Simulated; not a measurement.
# Se, PBE: a self-consistent calculation at fixed positions

Program: an electronic-structure code (development build), plane waves with its own PAW datasets. The system is an isolated atom, molecule or cluster in a periodic box.

## Input

Lengths are in Å, energies in eV and positions fractional. Keys for the starting density, mixing and convergence are left out.

```yaml
crystal:
  lattice:
    - [7.360776, 0.0, 0.0]
    - [0.0, 7.039851, 0.0]
    - [0.0, 0.0, 9.303452]
  atoms:
    - { symbol: Se, position: [0.325484, 0.355016, 0.109585] }
kpoints:
  mp_grid: { grid: [1, 1, 1], shift: [0.0, 0.0, 0.0] }
magnetization:
  spin_polarized: false
scf:
  occupations: { method: fermi_dirac }
  lower_state_search: "off"
hamiltonian:
  pseudopotentials: { kind: paw }
  xc: pbe
basis:
  ecutwfc: 420
```

## Result

- Free energy: -5465.9447 eV per cell, -5465.9447 eV per atom (its zero depends on the PAW datasets)
- Energy extrapolated to zero smearing: -5465.7538 eV per cell
- Valence electrons: 16
- k-points at the start of the run: 1
- Spin: not polarised

Electrons near each atom are the smooth valence density's integral over a sphere (radii in Å: Se 1.40). The spheres may overlap, only waves up to 11 Å⁻¹ are summed, and the values aren't ionic charges.

| Atom | Electrons |
|---|---|
| Se 1 | 14.46 |

Long-wave Fourier components of the smooth valence density, as its integral over the cell times exp(-iG·r), in electrons:

| h k l | d, Å | Re | Im |
|---|---|---|---|
| 0 0 1 | 9.303 | 11.7 | -9.66 |
| 1 0 0 | 7.361 | -6.75 | -13.1 |
| 0 1 0 | 7.040 | -9.00 | -11.6 |
| 1 0 1 | 5.772 | -12.9 | -5.60 |
| 1 0 -1 | 5.772 | 3.00 | -13.8 |
| 0 1 1 | 5.614 | -13.7 | -3.09 |
| 0 1 -1 | 5.614 | 0.40 | -14.0 |
| 1 1 0 | 5.088 | -5.78 | 12.4 |
| 1 -1 0 | 5.088 | 13.4 | 2.52 |
| 0 0 2 | 4.652 | 2.55 | -13.0 |
| 1 1 1 | 4.464 | 3.26 | 12.7 |
| 1 1 -1 | 4.464 | -11.8 | 5.64 |
| 1 -1 1 | 4.464 | 11.5 | -6.31 |
| 1 -1 -1 | 4.464 | 8.40 | 10.0 |

This state isn't known to be the ground state.
